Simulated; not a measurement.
# Lu4Si4Mn4, r2SCAN: a self-consistent calculation at fixed positions

Program: an electronic-structure code (development build), plane waves with its own PAW datasets. The cell is disordered. It was generated, and needn't be a real material.

## Input

Lengths are in Å, energies in eV and positions fractional. Keys for the starting density, mixing and convergence are left out.

```yaml
crystal:
  lattice:
    - [5.995104, -1.311174, 0.598355]
    - [0.634296, 5.579482, -0.284503]
    - [-0.09113, -0.421085, 7.003525]
  atoms:
    - { symbol: Lu, position: [0.112555, 0.91704, 0.860154] }
    - { symbol: Lu, position: [0.500167, 0.363083, 0.241494] }
    - { symbol: Lu, position: [0.389913, 0.363642, 0.694132] }
    - { symbol: Lu, position: [0.843911, 0.616293, 0.540229] }
    - { symbol: Si, position: [0.955663, 0.708404, 0.177624] }
    - { symbol: Si, position: [0.836401, 0.244997, 0.760728] }
    - { symbol: Si, position: [0.542515, 0.048622, 0.916837] }
    - { symbol: Si, position: [0.070193, 0.387483, 0.988553] }
    - { symbol: Mn, position: [0.682057, 0.663939, 0.94351] }
    - { symbol: Mn, position: [0.903279, 0.135587, 0.236002] }
    - { symbol: Mn, position: [0.354322, 0.819333, 0.173349] }
    - { symbol: Mn, position: [0.430627, 0.822604, 0.533867] }
kpoints:
  mp_grid: { grid: [3, 3, 3], shift: [0.0, 0.0, 0.5] }
magnetization:
  spin_polarized: false
scf:
  occupations: { method: fermi_dirac }
  lower_state_search: "off"
hamiltonian:
  pseudopotentials: { kind: paw }
  xc: r2scan
basis:
  ecutwfc: 500
```

## Result

- Free energy: -77138.2852 eV per cell, -6428.1904 eV per atom (its zero depends on the PAW datasets)
- Energy extrapolated to zero smearing: -77138.0164 eV per cell
- Valence electrons: 176
- k-points at the start of the run: 14
- Spin: not polarised

Electrons near each atom are the smooth valence density's integral over a sphere (radii in Å: Lu 1.40, Si 1.40, Mn 1.40). The spheres may overlap, only waves up to 11 Å⁻¹ are summed, and the values aren't ionic charges.

| Atom | Electrons |
|---|---|
| Lu 1 | 23.12 |
| Lu 2 | 22.89 |
| Lu 3 | 23.00 |
| Lu 4 | 22.97 |
| Si 5 | 3.72 |
| Si 6 | 3.55 |
| Si 7 | 3.63 |
| Si 8 | 3.70 |
| Mn 9 | 14.55 |
| Mn 10 | 14.22 |
| Mn 11 | 14.42 |
| Mn 12 | 14.20 |

Long-wave Fourier components of the smooth valence density, as the integral over the cell of the density times exp(-iG·r), in electrons:

| h k l | d, Å | Re | Im |
|---|---|---|---|
| 0 0 1 | 6.947 | 0.48 | 5.77 |
| 1 0 0 | 6.108 | -21.1 | -3.74 |
| 0 1 0 | 5.561 | -12.6 | 15.2 |
| 1 0 1 | 4.797 | 20.8 | 2.32 |
| 0 1 -1 | 4.576 | 35.1 | 1.75 |
| 1 0 -1 | 4.403 | -4.14 | -19.7 |
| 1 -1 0 | 4.325 | 30.1 | -35.9 |
| 0 1 1 | 4.140 | 8.39 | -1.83 |
| 1 1 0 | 3.928 | 21.0 | -8.29 |
| 1 -1 1 | 3.928 | 25.6 | 21.6 |
| 0 0 2 | 3.474 | -18.7 | -12.7 |
| 1 -1 -1 | 3.460 | -8.81 | -17.4 |
| 1 1 -1 | 3.444 | 28.1 | 13.6 |
| 1 1 1 | 3.395 | 19.9 | -23.5 |

This state isn't known to be the ground state. Spin polarisation was switched off, and a magnetic state may lie much lower.
